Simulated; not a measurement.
# Ni10Yb2, r2SCAN: a self-consistent calculation at fixed positions

Program: an electronic-structure code (development build), plane waves with its own PAW datasets. The cell is disordered. It was generated, and needn't be a real material.

## Input

Lengths are in Å, energies in eV and positions fractional. Keys for the starting density, mixing and convergence are left out.

```yaml
crystal:
  lattice:
    - [5.636819, -0.308114, 0.964441]
    - [0.61272, 5.997011, -0.141328]
    - [-0.496255, -0.458258, 4.749006]
  atoms:
    - { symbol: Ni, position: [0.441377, 0.342751, 0.111352] }
    - { symbol: Ni, position: [0.291058, 0.364619, 0.659711] }
    - { symbol: Ni, position: [0.802025, 0.421492, 0.945822] }
    - { symbol: Ni, position: [0.132911, 0.585018, 0.054622] }
    - { symbol: Ni, position: [0.497327, 0.665305, 0.921394] }
    - { symbol: Ni, position: [0.785673, 0.744528, 0.25209] }
    - { symbol: Ni, position: [0.642842, 0.478823, 0.501955] }
    - { symbol: Ni, position: [0.985346, 0.608224, 0.626103] }
    - { symbol: Ni, position: [0.637965, 0.113469, 0.365518] }
    - { symbol: Ni, position: [0.197154, 0.076801, 0.957206] }
    - { symbol: Yb, position: [0.346139, 0.811563, 0.459132] }
    - { symbol: Yb, position: [0.768047, 0.990063, 0.835427] }
kpoints:
  mp_grid: { grid: [3, 3, 4], shift: [0.5, 0.0, 0.0] }
magnetization:
  spin_polarized: false
scf:
  occupations: { method: fermi_dirac }
  lower_state_search: standard
hamiltonian:
  pseudopotentials: { kind: paw }
  xc: r2scan
basis:
  ecutwfc: 500
```

## Result

- Free energy: -86059.9333 eV per cell, -7171.6611 eV per atom (its zero depends on the PAW datasets)
- Energy extrapolated to zero smearing: -86059.5095 eV per cell
- Valence electrons: 228
- k-points at the start of the run: 19
- Spin: not polarised

Electrons near each atom are the smooth valence density's integral over a sphere (radii in Å: Ni 1.38, Yb 1.40). The spheres may overlap, only waves up to 11 Å⁻¹ are summed, and the values aren't ionic charges.

| Atom | Electrons |
|---|---|
| Ni 1 | 18.18 |
| Ni 2 | 17.90 |
| Ni 3 | 18.12 |
| Ni 4 | 18.15 |
| Ni 5 | 18.26 |
| Ni 6 | 18.16 |
| Ni 7 | 18.26 |
| Ni 8 | 18.08 |
| Ni 9 | 17.96 |
| Ni 10 | 17.52 |
| Yb 11 | 22.42 |
| Yb 12 | 22.42 |

Long-wave Fourier components of the smooth valence density, as its integral over the cell times exp(-iG·r), in electrons:

| h k l | d, Å | Re | Im |
|---|---|---|---|
| 0 1 0 | 5.972 | -30.8 | 16.0 |
| 1 0 0 | 5.705 | -24.9 | 12.3 |
| 0 0 1 | 4.743 | 16.0 | 10.8 |
| 1 1 0 | 4.237 | -5.38 | 18.8 |
| 1 -1 0 | 4.022 | 0.32 | -7.58 |
| 0 1 -1 | 3.979 | -7.79 | -7.42 |
| 1 0 1 | 3.792 | 19.9 | 13.5 |
| 1 0 -1 | 3.518 | 6.38 | -20.4 |
| 0 1 1 | 3.496 | 4.95 | -17.7 |
| 1 -1 1 | 3.309 | 4.80 | 16.4 |
| 1 1 -1 | 3.220 | -7.09 | -2.42 |
| 1 1 1 | 3.103 | 7.20 | -2.48 |
| 0 2 0 | 2.986 | 16.9 | -8.33 |
| 1 -1 -1 | 2.872 | 37.1 | 2.27 |

This state isn't known to be the ground state.
